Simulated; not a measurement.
# Mn2Cs2S4, PBE with spin-orbit coupling: a self-consistent calculation at fixed positions

Program: an electronic-structure code (development build), plane waves with its own PAW datasets. The cell is a known structure type with other elements put in, at an estimated volume. It was generated, and needn't be a real material.

## Input

Lengths are in Å, energies in eV and positions fractional. Keys for the starting density, mixing and convergence are left out.

```yaml
crystal:
  lattice:
    - [3.71048949, 5.9969652, 0.0]
    - [3.71048949, -5.9969652, 0.0]
    - [2.11982608, 0.0, -5.19448967]
  atoms:
    - { symbol: Mn, position: [0.0, 0.0, 0.75], spin: 4.5, spin_axis: [0.37784, 0.0, -0.92587] }
    - { symbol: Mn, position: [0.0, 0.0, 0.25], spin: -4.5, spin_axis: [0.37784, 0.0, -0.92587] }
    - { symbol: Cs, position: [0.354, 0.646, 0.75] }
    - { symbol: Cs, position: [0.646, 0.354, 0.25] }
    - { symbol: S, position: [0.299, 0.079, 0.93] }
    - { symbol: S, position: [0.921, 0.701, 0.57] }
    - { symbol: S, position: [0.701, 0.921, 0.07] }
    - { symbol: S, position: [0.079, 0.299, 0.43] }
kpoints:
  mp_grid: { grid: [3, 3, 4], shift: [0.5, 0.5, 0.5] }
magnetization:
  noncollinear: true
  spin_orbit: true
scf:
  occupations: { method: fermi_dirac }
hamiltonian:
  pseudopotentials: { kind: paw_fr }
  xc: pbe
basis:
  ecutwfc: 420
```

## Result

- Free energy: -22763.3030 eV per cell, -2845.4129 eV per atom (its zero depends on the PAW datasets)
- Energy extrapolated to zero smearing: -22763.1856 eV per cell
- Valence electrons: 72
- k-points at the start of the run: 24
- Spin: spinor wavefunctions
- Total spin moment of the cell: about (0.0, 0.0, 0.0) μB

Electrons near each atom are the smooth valence density's integral over a sphere (radii in Å: Mn 1.40, Cs 1.40, S 1.32). The spheres may overlap, only waves up to 11 Å⁻¹ are summed, and the values aren't ionic charges. The spin moments are the program's own, under a smooth weight round each atom that overlaps its neighbours', so an atom can show some of a neighbour's spin and they needn't add up to the total.

| Atom | Electrons | Spin moment (x, y, z), μB |
|---|---|---|
| Mn 1 | 14.54 | 2.71, 0.00, 0.78 |
| Mn 2 | 14.54 | -2.71, 0.00, -0.78 |
| Cs 3 | 6.70 | 0.00, 0.00, 0.00 |
| Cs 4 | 6.70 | 0.00, 0.00, 0.00 |
| S 5 | 5.32 | -0.01, 0.00, -0.01 |
| S 6 | 5.32 | -0.01, 0.00, -0.01 |
| S 7 | 5.32 | 0.01, 0.00, 0.01 |
| S 8 | 5.32 | 0.01, 0.00, 0.01 |

Long-wave Fourier components of the smooth valence density, as its integral over the cell times exp(-iG·r), in electrons:

| h k l | d, Å | Re | Im |
|---|---|---|---|
| 1 -1 0 | 5.997 | 27.2 | 0.00 |
| 1 0 0 | 5.962 | 24.5 | 0.00 |
| 0 1 0 | 5.962 | 24.5 | 0.00 |
| 0 1 1 | 4.766 | -1.13 | 0.00 |
| 1 0 1 | 4.766 | 1.13 | 0.00 |
| 1 -1 -1 | 3.926 | 2.55 | 0.00 |
| 1 -1 1 | 3.926 | -2.55 | 0.00 |
| 2 -1 0 | 3.456 | 27.0 | 0.00 |
| 1 -2 0 | 3.456 | 27.0 | 0.00 |
| 1 1 0 | 3.435 | 20.6 | 0.00 |
| 0 1 -1 | 3.403 | 14.1 | 0.00 |
| 1 0 -1 | 3.403 | -14.1 | 0.00 |
| 1 -2 -1 | 3.168 | 4.37 | 0.00 |
| 2 -1 1 | 3.168 | -4.37 | 0.00 |

A later search on this cell and these settings reached a state 5.1 meV per atom lower, so the state above isn't the ground state.
